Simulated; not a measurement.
# Li4Se8Ga3, LDA: a self-consistent calculation at fixed positions

Program: an electronic-structure code (development build), plane waves with its own PAW datasets. The cell is a crystal's, with a point defect. It was generated, and needn't be a real material.

## Input

Lengths are in Å, energies in eV and positions fractional. Keys for the starting density, mixing and convergence are left out.

```yaml
crystal:
  lattice:
    - [6.72312, -0.002162, 0.005502]
    - [-0.002607, 7.935614, -0.062809]
    - [0.005263, -0.049831, 6.411972]
  atoms:
    - { symbol: Li, position: [0.380049, 0.877919, 0.106423] }
    - { symbol: Li, position: [0.58053, 0.140606, 0.65509] }
    - { symbol: Li, position: [0.101762, 0.391462, 0.622109] }
    - { symbol: Li, position: [0.861808, 0.60569, 0.160111] }
    - { symbol: Se, position: [0.945766, 0.59214, 0.485454] }
    - { symbol: Se, position: [0.10665, 0.374975, 0.027383] }
    - { symbol: Se, position: [0.569626, 0.114291, 0.009763] }
    - { symbol: Se, position: [0.418238, 0.860496, 0.50172] }
    - { symbol: Se, position: [0.070792, 0.904607, 0.987812] }
    - { symbol: Se, position: [0.923907, 0.159125, 0.470662] }
    - { symbol: Se, position: [0.422432, 0.36152, 0.493849] }
    - { symbol: Se, position: [0.555256, 0.602681, 0.021639] }
    - { symbol: Ga, position: [0.091993, 0.884489, 0.6282] }
    - { symbol: Ga, position: [0.433637, 0.403372, 0.104646] }
    - { symbol: Ga, position: [0.562608, 0.620326, 0.620544] }
kpoints:
  mp_grid: { grid: [3, 3, 3], shift: [0.0, 0.5, 0.5] }
magnetization:
  spin_polarized: false
scf:
  occupations: { method: fermi_dirac }
  lower_state_search: "off"
hamiltonian:
  pseudopotentials: { kind: paw }
  xc: lda
basis:
  ecutwfc: 420
```

## Result

- Free energy: -54998.5651 eV per cell, -3666.5710 eV per atom (its zero depends on the PAW datasets)
- Energy extrapolated to zero smearing: -54998.4157 eV per cell
- Valence electrons: 179
- k-points at the start of the run: 14
- Spin: not polarised

Electrons near each atom are the smooth valence density's integral over a sphere (radii in Å: Li 1.40, Se 1.40, Ga 1.40). The spheres may overlap, only waves up to 11 Å⁻¹ are summed, and the values aren't ionic charges.

| Atom | Electrons |
|---|---|
| Li 1 | 3.16 |
| Li 2 | 3.07 |
| Li 3 | 3.44 |
| Li 4 | 3.20 |
| Se 5 | 15.04 |
| Se 6 | 14.93 |
| Se 7 | 14.89 |
| Se 8 | 15.14 |
| Se 9 | 14.93 |
| Se 10 | 14.76 |
| Se 11 | 15.13 |
| Se 12 | 15.71 |
| Ga 13 | 12.07 |
| Ga 14 | 13.12 |
| Ga 15 | 12.08 |

Long-wave Fourier components of the smooth valence density, as its integral over the cell times exp(-iG·r), in electrons:

| h k l | d, Å | Re | Im |
|---|---|---|---|
| 0 1 0 | 7.935 | -13.7 | 1.74 |
| 1 0 0 | 6.723 | -13.4 | -13.4 |
| 0 0 1 | 6.411 | -7.31 | 0.84 |
| 1 -1 0 | 5.131 | 17.0 | -5.27 |
| 1 1 0 | 5.128 | 16.9 | -1.63 |
| 0 1 -1 | 5.026 | 12.4 | -20.3 |
| 0 1 1 | 4.949 | -13.9 | -0.30 |
| 1 0 1 | 4.644 | -9.94 | -0.03 |
| 1 0 -1 | 4.636 | -11.2 | -7.52 |
| 1 -1 1 | 4.029 | 15.7 | 1.44 |
| 1 1 -1 | 4.022 | -8.27 | 6.04 |
| 1 1 1 | 3.987 | 3.66 | 22.9 |
| 1 -1 -1 | 3.984 | 4.92 | -1.46 |
| 0 2 0 | 3.967 | 11.3 | 11.1 |

This state isn't known to be the ground state.
